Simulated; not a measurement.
# H8N4Na4, r2SCAN: a self-consistent calculation at fixed positions

Program: an electronic-structure code (development build), plane waves with its own PAW datasets. The cell matches entry 1527862 of the Crystallography Open Database, at 0.983 times its volume per atom.

## Input

Lengths are in Å, energies in eV and positions fractional. Keys for the starting density, mixing and convergence are left out.

```yaml
crystal:
  lattice:
    - [-4.448528, 0.0, 4.007105]
    - [4.448528, 0.0, 4.007105]
    - [0.0, 5.197654, 4.007105]
  atoms:
    - { symbol: H, position: [0.332, 0.412, 0.886] }
    - { symbol: H, position: [0.298, 0.218, 0.114] }
    - { symbol: H, position: [0.588, 0.668, 0.114] }
    - { symbol: H, position: [0.782, 0.702, 0.886] }
    - { symbol: H, position: [0.418, 0.838, 0.614] }
    - { symbol: H, position: [0.452, 0.032, 0.386] }
    - { symbol: H, position: [0.162, 0.582, 0.386] }
    - { symbol: H, position: [0.968, 0.548, 0.614] }
    - { symbol: "N", position: [0.2365, 0.2365, 0.0] }
    - { symbol: "N", position: [0.7635, 0.7635, 0.0] }
    - { symbol: "N", position: [0.5135, 0.0135, 0.5] }
    - { symbol: "N", position: [0.9865, 0.4865, 0.5] }
    - { symbol: Na, position: [0.8548, 0.8548, 0.2904] }
    - { symbol: Na, position: [0.1452, 0.1452, 0.7096] }
    - { symbol: Na, position: [0.8952, 0.3952, 0.2096] }
    - { symbol: Na, position: [0.6048, 0.1048, 0.7904] }
kpoints:
  mp_grid: { grid: [4, 4, 4], shift: [0.0, 0.0, 0.0] }
magnetization:
  spin_polarized: false
scf:
  occupations: { method: fermi_dirac, width: 0.0132 }
  lower_state_search: "off"
hamiltonian:
  pseudopotentials: { kind: paw }
  xc: r2scan
basis:
  ecutwfc: 500
```

## Result

- Free energy: -7626.1328 eV per cell, -476.6333 eV per atom (its zero depends on the PAW datasets)
- Energy extrapolated to zero smearing: -7626.1328 eV per cell
- Valence electrons: 64
- k-points at the start of the run: 18
- Spin: not polarised

Electrons near each atom are the smooth valence density's integral over a sphere (radii in Å: H 0.66, N 1.02, Na 1.40). The spheres may overlap, only waves up to 11 Å⁻¹ are summed, and the values aren't ionic charges.

| Atom | Electrons |
|---|---|
| H 1 | 1.15 |
| H 2 | 1.15 |
| H 3 | 1.15 |
| H 4 | 1.15 |
| H 5 | 1.15 |
| H 6 | 1.15 |
| H 7 | 1.15 |
| H 8 | 1.15 |
| N 9 | 5.45 |
| N 10 | 5.45 |
| N 11 | 5.45 |
| N 12 | 5.45 |
| Na 13 | 8.37 |
| Na 14 | 8.37 |
| Na 15 | 8.37 |
| Na 16 | 8.37 |

Long-wave Fourier components of the smooth valence density, as its integral over the cell times exp(-iG·r), in electrons:

| h k l | d, Å | Re | Im |
|---|---|---|---|
| 0 1 0 | 5.167 | 9.17 | -9.17 |
| 0 1 1 | 5.167 | 9.17 | 9.17 |
| 1 0 0 | 5.167 | 9.17 | 9.17 |
| 1 0 1 | 5.167 | 9.17 | -9.17 |
| 1 -1 1 | 3.380 | 12.3 | 0.00 |
| 1 -1 -1 | 3.380 | 12.3 | 0.00 |
| 1 1 0 | 3.174 | -24.5 | 0.00 |
| 1 1 2 | 3.174 | -24.5 | 0.00 |
| 0 1 2 | 2.995 | -11.7 | 11.7 |
| 0 1 -1 | 2.995 | -11.7 | -11.7 |
| 1 0 2 | 2.995 | -11.7 | -11.7 |
| 1 0 -1 | 2.995 | -11.7 | 11.7 |
| 0 2 1 | 2.977 | 9.82 | 0.00 |
| 2 0 1 | 2.977 | 9.82 | 0.00 |

This state isn't known to be the ground state.
